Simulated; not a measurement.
# Gd4Fe2Si2O8, PBE: a self-consistent calculation at fixed positions

Program: an electronic-structure code (development build), plane waves with its own PAW datasets. The cell is a slab in vacuum. It was generated, and needn't be a real material.

## Input

Lengths are in Å, energies in eV and positions fractional. Keys for the starting density, mixing and convergence are left out.

```yaml
crystal:
  lattice:
    - [5.842983, 0.0, 0.0]
    - [-0.026328, 6.882098, 0.0]
    - [0.0, 0.0, 16.607764]
  atoms:
    - { symbol: Gd, position: [0.994984, 0.258416, 0.292894] }
    - { symbol: Gd, position: [0.506192, 0.256172, 0.063395] }
    - { symbol: Gd, position: [0.009229, 0.769826, 0.303699] }
    - { symbol: Gd, position: [0.504201, 0.753002, 0.059612] }
    - { symbol: Fe, position: [0.003113, 0.510408, 0.125808] }
    - { symbol: Fe, position: [0.496276, 0.997734, 0.245455] }
    - { symbol: Si, position: [0.011487, 0.003353, 0.116666] }
    - { symbol: Si, position: [0.517724, 0.497145, 0.243717] }
    - { symbol: O, position: [0.884548, 0.225294, 0.066773] }
    - { symbol: O, position: [0.39333, 0.292104, 0.294326] }
    - { symbol: O, position: [0.881378, 0.779405, 0.067671] }
    - { symbol: O, position: [0.40384, 0.731853, 0.295385] }
    - { symbol: O, position: [0.933443, 0.007095, 0.224756] }
    - { symbol: O, position: [0.418765, 0.493898, 0.137003] }
    - { symbol: O, position: [0.853114, 0.497867, 0.239519] }
    - { symbol: O, position: [0.346604, 0.995318, 0.122243] }
kpoints:
  mp_grid: { grid: [3, 3, 1], shift: [0.0, 0.0, 0.0] }
magnetization:
  spin_polarized: false
scf:
  occupations: { method: fermi_dirac }
  lower_state_search: "off"
hamiltonian:
  pseudopotentials: { kind: paw }
  xc: pbe
basis:
  ecutwfc: 420
```

## Result

- Free energy: -52075.4409 eV per cell, -3254.7151 eV per atom (its zero depends on the PAW datasets)
- Energy extrapolated to zero smearing: -52073.6139 eV per cell
- Valence electrons: 160
- k-points at the start of the run: 5
- Spin: not polarised

Electrons near each atom are the smooth valence density's integral over a sphere (radii in Å: Gd 1.40, Fe 1.40, Si 1.40, O 0.95). The spheres may overlap, only waves up to 11 Å⁻¹ are summed, and the values aren't ionic charges.

| Atom | Electrons |
|---|---|
| Gd 1 | 16.20 |
| Gd 2 | 16.10 |
| Gd 3 | 16.00 |
| Gd 4 | 16.06 |
| Fe 5 | 15.24 |
| Fe 6 | 15.23 |
| Si 7 | 3.99 |
| Si 8 | 4.11 |
| O 9 | 5.60 |
| O 10 | 5.63 |
| O 11 | 5.61 |
| O 12 | 5.58 |
| O 13 | 5.76 |
| O 14 | 5.73 |
| O 15 | 5.73 |
| O 16 | 5.69 |

Long-wave Fourier components of the smooth valence density, as its integral over the cell times exp(-iG·r), in electrons:

| h k l | d, Å | Re | Im |
|---|---|---|---|
| 0 0 1 | 16.608 | 53.7 | -117 |
| 0 0 2 | 8.304 | -35.8 | -40.5 |
| 0 1 0 | 6.882 | 0.66 | 0.67 |
| 0 1 1 | 6.358 | -5.58 | -2.95 |
| 0 1 -1 | 6.358 | -5.22 | 2.23 |
| 1 0 0 | 5.843 | -0.29 | 0.33 |
| 0 0 3 | 5.536 | 21.6 | -4.28 |
| 1 0 1 | 5.512 | -21.2 | -4.15 |
| 1 0 -1 | 5.512 | -16.6 | 14.3 |
| 0 1 2 | 5.299 | -9.44 | 10.2 |
| 0 1 -2 | 5.299 | -6.64 | -6.83 |
| 1 0 2 | 4.779 | -18.0 | 20.8 |
| 1 0 -2 | 4.779 | -25.3 | -10.4 |
| 1 -1 0 | 4.463 | -16.9 | -1.82 |

This state isn't known to be the ground state.
